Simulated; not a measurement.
# Cd2Yb4Se8, r2SCAN: a self-consistent calculation at fixed positions

Program: an electronic-structure code (development build), plane waves with its own PAW datasets. The cell is strained, with displaced atoms. It was generated, and needn't be a real material.

## Input

Lengths are in Å, energies in eV and positions fractional. Keys for the starting density, mixing and convergence are left out.

```yaml
crystal:
  lattice:
    - [-0.029516, 5.742863, 5.745439]
    - [5.756348, -0.01752, 5.733442]
    - [5.77574, 5.750258, -0.036911]
  atoms:
    - { symbol: Cd, position: [0.965429, 0.023916, 0.995694] }
    - { symbol: Cd, position: [0.261338, 0.236954, 0.28093] }
    - { symbol: Yb, position: [0.631868, 0.62434, 0.626035] }
    - { symbol: Yb, position: [0.110896, 0.598435, 0.657379] }
    - { symbol: Yb, position: [0.595272, 0.638136, 0.136488] }
    - { symbol: Yb, position: [0.648578, 0.09064, 0.641173] }
    - { symbol: Se, position: [0.348826, 0.368865, 0.393645] }
    - { symbol: Se, position: [0.394672, 0.895518, 0.840045] }
    - { symbol: Se, position: [0.390727, 0.36927, 0.866141] }
    - { symbol: Se, position: [0.89776, 0.337843, 0.878988] }
    - { symbol: Se, position: [0.85675, 0.395814, 0.384158] }
    - { symbol: Se, position: [0.879892, 0.885953, 0.893153] }
    - { symbol: Se, position: [0.396879, 0.867986, 0.398392] }
    - { symbol: Se, position: [0.895607, 0.8751, 0.353234] }
kpoints:
  mp_grid: { grid: [3, 3, 3], shift: [0.5, 0.0, 0.0] }
magnetization:
  spin_polarized: false
scf:
  occupations: { method: cold, width: 0.0161 }
  lower_state_search: standard
hamiltonian:
  pseudopotentials: { kind: paw }
  xc: r2scan
basis:
  ecutwfc: 500
```

## Result

- Free energy: -115600.3115 eV per cell, -8257.1651 eV per atom (its zero depends on the PAW datasets)
- Energy extrapolated to zero smearing: -115600.3119 eV per cell
- Valence electrons: 264
- k-points at the start of the run: 14
- Spin: not polarised

Electrons near each atom are the smooth valence density's integral over a sphere (radii in Å: Cd 1.40, Yb 1.40, Se 1.40). The spheres may overlap, only waves up to 11 Å⁻¹ are summed, and the values aren't ionic charges.

| Atom | Electrons |
|---|---|
| Cd 1 | 19.46 |
| Cd 2 | 18.98 |
| Yb 3 | 22.01 |
| Yb 4 | 21.94 |
| Yb 5 | 21.88 |
| Yb 6 | 21.98 |
| Se 7 | 15.32 |
| Se 8 | 15.15 |
| Se 9 | 15.08 |
| Se 10 | 15.52 |
| Se 11 | 15.08 |
| Se 12 | 15.39 |
| Se 13 | 15.18 |
| Se 14 | 15.15 |

Long-wave Fourier components of the smooth valence density, as the integral over the cell of the density times exp(-iG·r), in electrons:

| h k l | d, Å | Re | Im |
|---|---|---|---|
| 0 0 1 | 6.681 | -15.4 | 19.9 |
| 1 0 0 | 6.669 | -12.4 | 17.7 |
| 0 1 0 | 6.651 | -5.71 | 8.71 |
| 1 1 1 | 6.624 | -0.50 | -6.18 |
| 0 1 1 | 5.781 | 9.88 | -0.58 |
| 1 1 0 | 5.758 | -8.01 | 0.46 |
| 1 0 1 | 5.755 | 3.34 | 8.32 |
| 1 0 -1 | 4.097 | 33.4 | 3.80 |
| 1 -1 0 | 4.082 | 31.9 | 18.3 |
| 0 1 -1 | 4.079 | 30.0 | -3.67 |
| 1 1 2 | 4.075 | 29.3 | -9.15 |
| 1 2 1 | 4.062 | 31.9 | -5.51 |
| 2 1 1 | 4.062 | 29.3 | -6.72 |
| 1 -1 -1 | 3.492 | 41.5 | 52.7 |

This state isn't known to be the ground state.
